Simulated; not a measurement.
# NdBr6LiRb2, r2SCAN: a self-consistent calculation at fixed positions

Program: an electronic-structure code (development build), plane waves with its own PAW datasets. The cell is a known structure type with other elements put in, at an estimated volume. It was generated, and needn't be a real material.

## Input

Lengths are in Å, energies in eV and positions fractional. Keys for the starting density, mixing and convergence are left out.

```yaml
crystal:
  lattice:
    - [0.0, 7.66749412, 0.0]
    - [7.66749412, 0.0, 0.0]
    - [3.83374657, 3.83374657, -5.49342754]
  atoms:
    - { symbol: Nd, position: [0.0, 0.0, 0.0] }
    - { symbol: Br, position: [0.2501, 0.2501, 0.4998] }
    - { symbol: Br, position: [0.7499, 0.7499, 0.5002] }
    - { symbol: Li, position: [0.5, 0.5, 0.0] }
    - { symbol: Br, position: [0.2507, 0.2507, 0.0] }
    - { symbol: Br, position: [0.2507, 0.7493, 0.0] }
    - { symbol: Br, position: [0.7493, 0.7493, 0.0] }
    - { symbol: Br, position: [0.7493, 0.2507, 0.0] }
    - { symbol: Rb, position: [0.75, 0.25, 0.5] }
    - { symbol: Rb, position: [0.25, 0.75, 0.5] }
kpoints:
  mp_grid: { grid: [3, 3, 4], shift: [0.0, 0.0, 0.5] }
magnetization:
  spin_polarized: true
scf:
  occupations: { method: gaussian, width: 0.1125 }
hamiltonian:
  pseudopotentials: { kind: paw }
  xc: r2scan
basis:
  ecutwfc: 500
```

## Result

- Free energy: -30883.5574 eV per cell, -3088.3557 eV per atom (its zero depends on the PAW datasets)
- Energy extrapolated to zero smearing: -30883.5574 eV per cell
- Valence electrons: 77
- k-points at the start of the run: 18 (the crystal's symmetry wasn't imposed)
- Spin: collinear
- Total spin moment of the cell: about 3.0 μB

Electrons near each atom are the smooth valence density's integral over a sphere (radii in Å: Nd 1.40, Br 1.40, Li 1.40, Rb 1.40). The spheres may overlap, only waves up to 11 Å⁻¹ are summed, and the values aren't ionic charges. The spin moments are the program's own, from other spheres that don't overlap.

| Atom | Electrons | Spin moment, μB |
|---|---|---|
| Nd 1 | 11.61 | 3.00 |
| Br 2 | 6.17 | -0.01 |
| Br 3 | 6.17 | -0.01 |
| Li 4 | 2.53 | -0.01 |
| Br 5 | 6.18 | -0.01 |
| Br 6 | 6.18 | -0.01 |
| Br 7 | 6.18 | -0.01 |
| Br 8 | 6.18 | -0.01 |
| Rb 9 | 7.43 | 0.00 |
| Rb 10 | 7.43 | 0.00 |

Long-wave Fourier components of the smooth valence density, as its integral over the cell times exp(-iG·r), in electrons:

| h k l | d, Å | Re | Im |
|---|---|---|---|
| 0 1 0 | 6.288 | 8.70 | 0.00 |
| 1 0 0 | 6.288 | 8.70 | 0.00 |
| 0 1 1 | 6.288 | 8.70 | 0.00 |
| 1 0 1 | 6.288 | 8.70 | 0.00 |
| 0 0 1 | 5.493 | 10.4 | 0.00 |
| 1 -1 0 | 5.422 | 10.3 | 0.00 |
| 1 1 1 | 5.422 | 10.3 | 0.00 |
| 1 1 0 | 3.859 | 12.8 | 0.00 |
| 1 -1 1 | 3.859 | 12.8 | 0.00 |
| 1 -1 -1 | 3.859 | 12.8 | 0.00 |
| 1 1 2 | 3.859 | 12.8 | 0.00 |
| 0 2 1 | 3.834 | 12.8 | 0.00 |
| 2 0 1 | 3.834 | 12.8 | 0.00 |
| 0 1 -1 | 3.305 | 5.38 | 0.00 |

This state isn't known to be the ground state. An open f shell has many self-consistent states, and a run often ends in a higher one.
